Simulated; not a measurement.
# Sb2Na2Ti2O, PBE +U: a self-consistent calculation at fixed positions

Program: an electronic-structure code (development build), plane waves with its own PAW datasets. The cell matches entry 1521710 of the Crystallography Open Database, at 1.012 times its volume per atom.

## Input

Lengths are in Å, energies in eV and positions fractional. Keys for the starting density, mixing and convergence are left out.

```yaml
crystal:
  lattice:
    - [-2.08448332, 2.08448332, 8.31159264]
    - [2.08448332, -2.08448332, 8.31159264]
    - [2.08448332, 2.08448332, -8.31159264]
  atoms:
    - { symbol: Sb, position: [0.12149, 0.12149, 0.0] }
    - { symbol: Sb, position: [0.87851, 0.87851, 0.0] }
    - { symbol: Na, position: [0.3188, 0.3188, 0.0] }
    - { symbol: Na, position: [0.6812, 0.6812, 0.0] }
    - { symbol: Ti, position: [0.5, 0.0, 0.5] }
    - { symbol: Ti, position: [0.0, 0.5, 0.5] }
    - { symbol: O, position: [0.5, 0.5, 0.0] }
kpoints:
  mp_grid: { grid: [5, 5, 6], shift: [0.5, 0.5, 0.5] }
magnetization:
  spin_polarized: true
scf:
  occupations: { method: fermi_dirac }
hamiltonian:
  pseudopotentials: { kind: paw }
  xc: pbe
  hubbard:
    projectors: all-electron-ortho-atomic
    sites: [{ species: Ti, l: d, u_eff: 3.75 }]
basis:
  ecutwfc: 420
```

## Result

- Free energy: -21507.6740 eV per cell, -3072.5249 eV per atom (its zero depends on the PAW datasets)
- Energy extrapolated to zero smearing: -21507.6585 eV per cell
- Valence electrons: 78
- k-points at the start of the run: 45
- Spin: collinear
- Total spin moment of the cell: about 2.1 μB

Electrons near each atom are the smooth valence density's integral over a sphere (radii in Å: Sb 1.40, Na 1.40, Ti 1.40, O 0.95). The spheres may overlap, only waves up to 11 Å⁻¹ are summed, and the values aren't ionic charges. The spin moments are the program's own, from other spheres that don't overlap.

| Atom | Electrons | Spin moment, μB |
|---|---|---|
| Sb 1 | 13.30 | -0.10 |
| Sb 2 | 13.30 | -0.10 |
| Na 3 | 8.30 | -0.01 |
| Na 4 | 8.30 | -0.01 |
| Ti 5 | 10.97 | 0.82 |
| Ti 6 | 10.97 | 0.82 |
| O 7 | 5.75 | -0.06 |

Long-wave Fourier components of the smooth valence density, as its integral over the cell times exp(-iG·r), in electrons:

| h k l | d, Å | Re | Im |
|---|---|---|---|
| 1 1 -1 | 8.312 | 18.1 | 0.00 |
| 2 2 -2 | 4.156 | -1.72 | 0.00 |
| 0 1 0 | 4.044 | 4.72 | 0.00 |
| 0 1 -1 | 4.044 | 4.72 | 0.00 |
| 1 0 0 | 4.044 | 4.72 | 0.00 |
| 1 0 -1 | 4.044 | 4.72 | 0.00 |
| 1 2 -2 | 3.331 | -4.12 | 0.00 |
| 1 2 -1 | 3.331 | -4.12 | 0.00 |
| 2 1 -2 | 3.331 | -4.12 | 0.00 |
| 2 1 -1 | 3.331 | -4.12 | 0.00 |
| 0 0 1 | 2.948 | 20.9 | 0.00 |
| 1 -1 0 | 2.948 | 20.9 | 0.00 |
| 0 2 -1 | 2.778 | -17.0 | 0.00 |
| 1 1 0 | 2.778 | -17.0 | 0.00 |

This state isn't known to be the ground state.
